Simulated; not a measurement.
# O2Na5SNi, PBE: a self-consistent calculation at fixed positions

Program: an electronic-structure code (development build), plane waves with its own PAW datasets. The cell is strained, with displaced atoms. It was generated, and needn't be a real material.

## Input

Lengths are in Å, energies in eV and positions fractional. Keys for the starting density, mixing and convergence are left out.

```yaml
crystal:
  lattice:
    - [4.535021, 0.002763, 0.002794]
    - [0.002763, 4.559667, -0.002605]
    - [0.004964, -0.00463, 8.069464]
  atoms:
    - { symbol: O, position: [0.00979, 0.002019, 0.222664] }
    - { symbol: O, position: [0.022351, 0.000261, 0.779142] }
    - { symbol: Na, position: [0.99557, 0.515898, 0.25709] }
    - { symbol: Na, position: [0.494399, 0.988714, 0.278016] }
    - { symbol: Na, position: [0.994999, 0.492526, 0.755865] }
    - { symbol: Na, position: [0.511357, 0.986159, 0.748214] }
    - { symbol: S, position: [0.520063, 0.485261, 0.495772] }
    - { symbol: Na, position: [0.998577, 0.977987, 0.485809] }
    - { symbol: Ni, position: [0.016678, 0.035817, 0.016218] }
kpoints:
  mp_grid: { grid: [4, 4, 3], shift: [0.0, 0.0, 0.0] }
magnetization:
  spin_polarized: false
scf:
  occupations: { method: fermi_dirac }
  lower_state_search: "off"
hamiltonian:
  pseudopotentials: { kind: paw }
  xc: pbe
basis:
  ecutwfc: 420
```

## Result

- Free energy: -15312.9018 eV per cell, -1701.4335 eV per atom (its zero depends on the PAW datasets)
- Energy extrapolated to zero smearing: -15312.7897 eV per cell
- Valence electrons: 81
- k-points at the start of the run: 26
- Spin: not polarised

Electrons near each atom are the smooth valence density's integral over a sphere (radii in Å: O 0.95, Na 1.40, S 1.32, Ni 1.38). The spheres may overlap, only waves up to 11 Å⁻¹ are summed, and the values aren't ionic charges.

| Atom | Electrons |
|---|---|
| O 1 | 5.76 |
| O 2 | 5.61 |
| Na 3 | 8.41 |
| Na 4 | 8.42 |
| Na 5 | 8.38 |
| Na 6 | 8.39 |
| S 7 | 5.27 |
| Na 8 | 8.44 |
| Ni 9 | 18.25 |

Long-wave Fourier components of the smooth valence density, as its integral over the cell times exp(-iG·r), in electrons:

| h k l | d, Å | Re | Im |
|---|---|---|---|
| 0 0 1 | 8.069 | 3.60 | -2.50 |
| 0 1 0 | 4.560 | 29.5 | -1.39 |
| 1 0 0 | 4.535 | 29.8 | -1.40 |
| 0 0 2 | 4.035 | -12.7 | 2.13 |
| 0 1 -1 | 3.972 | 11.3 | -2.26 |
| 0 1 1 | 3.968 | 12.6 | -6.11 |
| 1 0 1 | 3.955 | 14.2 | -4.48 |
| 1 0 -1 | 3.951 | 15.3 | -0.12 |
| 1 1 0 | 3.217 | 5.08 | -5.51 |
| 1 -1 0 | 3.213 | 5.75 | -0.19 |
| 0 1 -2 | 3.023 | 9.49 | -3.16 |
| 0 1 2 | 3.020 | 7.53 | -4.14 |
| 1 0 2 | 3.016 | 8.02 | -3.45 |
| 1 0 -2 | 3.013 | 8.29 | 1.90 |

This state isn't known to be the ground state.
